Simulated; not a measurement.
# Ir2Sn8Li2, a composed functional: a self-consistent calculation at fixed positions

Program: an electronic-structure code (development build), plane waves with its own PAW datasets. The cell is strained, with displaced atoms. It was generated, and needn't be a real material.

## Input

Lengths are in Å, energies in eV and positions fractional. Keys for the starting density, mixing and convergence are left out.

```yaml
crystal:
  lattice:
    - [-0.005759, 6.538266, 0.071029]
    - [6.618065, -0.005759, 0.023925]
    - [3.285581, 3.20518, -5.685366]
  atoms:
    - { symbol: Ir, position: [0.255673, 0.252967, 0.5013] }
    - { symbol: Ir, position: [0.742078, 0.749064, 0.502515] }
    - { symbol: Sn, position: [0.693682, 0.5338, 0.261332] }
    - { symbol: Sn, position: [0.5227, 0.019554, 0.275166] }
    - { symbol: Sn, position: [0.025334, 0.204766, 0.274409] }
    - { symbol: Sn, position: [0.205067, 0.697369, 0.279994] }
    - { symbol: Sn, position: [0.782111, 0.288439, 0.73473] }
    - { symbol: Sn, position: [0.975832, 0.807609, 0.721566] }
    - { symbol: Sn, position: [0.473676, 0.967438, 0.74585] }
    - { symbol: Sn, position: [0.294544, 0.480102, 0.723742] }
    - { symbol: Li, position: [0.009118, 0.998203, 0.996649] }
    - { symbol: Li, position: [0.498658, 0.495533, 0.00321] }
kpoints:
  mp_grid: { grid: [3, 3, 3], shift: [0.5, 0.0, 0.0] }
magnetization:
  spin_polarized: false
scf:
  occupations: { method: fermi_dirac, width: 0.0232 }
  lower_state_search: "off"
hamiltonian:
  pseudopotentials: { kind: paw }
  xc: { exchange: r2scan, correlation: pbe }
basis:
  ecutwfc: 500
```

## Result

- Free energy: -72613.0796 eV per cell, -6051.0900 eV per atom (its zero depends on the PAW datasets)
- Energy extrapolated to zero smearing: -72613.0772 eV per cell
- Valence electrons: 152
- k-points at the start of the run: 14
- Spin: not polarised

Electrons near each atom are the smooth valence density's integral over a sphere (radii in Å: Ir 1.40, Sn 1.40, Li 1.40). The spheres may overlap, only waves up to 11 Å⁻¹ are summed, and the values aren't ionic charges.

| Atom | Electrons |
|---|---|
| Ir 1 | 16.06 |
| Ir 2 | 16.03 |
| Sn 3 | 12.27 |
| Sn 4 | 12.27 |
| Sn 5 | 12.24 |
| Sn 6 | 12.27 |
| Sn 7 | 12.25 |
| Sn 8 | 12.27 |
| Sn 9 | 12.27 |
| Sn 10 | 12.28 |
| Li 11 | 2.81 |
| Li 12 | 2.85 |

Long-wave Fourier components of the smooth valence density, as its integral over the cell times exp(-iG·r), in electrons:

| h k l | d, Å | Re | Im |
|---|---|---|---|
| 0 1 0 | 5.749 | 0.49 | 1.32 |
| 1 0 0 | 5.732 | -2.95 | -0.56 |
| 0 0 1 | 5.732 | -36.3 | 0.47 |
| 0 1 1 | 5.713 | 0.99 | 0.79 |
| 1 0 1 | 5.627 | -0.97 | 1.60 |
| 1 -1 0 | 4.655 | 8.37 | 2.04 |
| 1 1 1 | 4.646 | 5.12 | -0.36 |
| 1 1 0 | 3.646 | -15.2 | 0.25 |
| 1 -1 -1 | 3.632 | -18.1 | -0.51 |
| 1 -1 1 | 3.595 | -16.7 | -2.03 |
| 1 1 2 | 3.574 | -16.3 | -0.53 |
| 1 0 -1 | 3.330 | 0.04 | 1.31 |
| 0 1 -1 | 3.320 | 0.30 | -2.16 |
| 0 2 1 | 3.309 | -4.40 | 0.02 |

This state isn't known to be the ground state.
